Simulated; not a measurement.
# F8V2, PBE: a self-consistent calculation at fixed positions

Program: an electronic-structure code (development build), plane waves with its own PAW datasets. The cell is strained, with displaced atoms. It was generated, and needn't be a real material.

## Input

Lengths are in Å, energies in eV and positions fractional. Keys for the starting density, mixing and convergence are left out.

```yaml
crystal:
  lattice:
    - [2.69663, 0.03141, -4.666384]
    - [-0.004126, 5.200484, -0.037614]
    - [2.690339, -0.035704, 4.662177]
  atoms:
    - { symbol: F, position: [0.662669, 0.419095, 0.347706] }
    - { symbol: F, position: [0.833067, 0.913804, 0.643349] }
    - { symbol: F, position: [0.343417, 0.581807, 0.650742] }
    - { symbol: F, position: [0.156766, 0.075614, 0.351706] }
    - { symbol: V, position: [0.009372, 0.992201, 0.999916] }
    - { symbol: V, position: [0.488651, 0.495631, 0.995586] }
    - { symbol: F, position: [0.168349, 0.302423, 0.928875] }
    - { symbol: F, position: [0.330324, 0.781549, 0.076425] }
    - { symbol: F, position: [0.830803, 0.705744, 0.062787] }
    - { symbol: F, position: [0.67341, 0.203197, 0.932563] }
kpoints:
  mp_grid: { grid: [4, 4, 4], shift: [0.5, 0.0, 0.0] }
magnetization:
  spin_polarized: false
scf:
  occupations: { method: fermi_dirac }
  lower_state_search: "off"
hamiltonian:
  pseudopotentials: { kind: paw }
  xc: pbe
basis:
  ecutwfc: 420
```

## Result

- Free energy: -12296.8154 eV per cell, -1229.6815 eV per atom (its zero depends on the PAW datasets)
- Energy extrapolated to zero smearing: -12296.7161 eV per cell
- Valence electrons: 82
- k-points at the start of the run: 32
- Spin: not polarised

Electrons near each atom are the smooth valence density's integral over a sphere (radii in Å: F 0.96, V 1.40). The spheres may overlap, only waves up to 11 Å⁻¹ are summed, and the values aren't ionic charges.

| Atom | Electrons |
|---|---|
| F 1 | 6.72 |
| F 2 | 6.71 |
| F 3 | 6.73 |
| F 4 | 6.72 |
| V 5 | 14.09 |
| V 6 | 14.38 |
| F 7 | 6.74 |
| F 8 | 6.76 |
| F 9 | 6.73 |
| F 10 | 6.73 |

Long-wave Fourier components of the smooth valence density, as the integral over the cell of the density times exp(-iG·r), in electrons:

| h k l | d, Å | Re | Im |
|---|---|---|---|
| 0 1 0 | 5.200 | -0.72 | 0.88 |
| 1 0 0 | 4.668 | 0.06 | -0.83 |
| 1 0 -1 | 4.664 | 0.36 | -0.84 |
| 0 0 1 | 4.662 | 28.2 | 0.11 |
| 1 1 -1 | 3.497 | 24.9 | 2.33 |
| 0 1 -1 | 3.486 | -1.27 | 0.54 |
| 1 1 0 | 3.484 | 25.7 | 1.21 |
| 1 -1 0 | 3.464 | 25.2 | 0.29 |
| 0 1 1 | 3.457 | -0.58 | -0.41 |
| 1 -1 -1 | 3.447 | 24.3 | -0.59 |
| 2 0 -1 | 2.695 | 17.7 | 0.17 |
| 1 0 1 | 2.693 | -0.01 | -1.26 |
| 1 0 -2 | 2.691 | 0.89 | -0.51 |
| 0 2 0 | 2.600 | 8.01 | 1.03 |

This state isn't known to be the ground state.
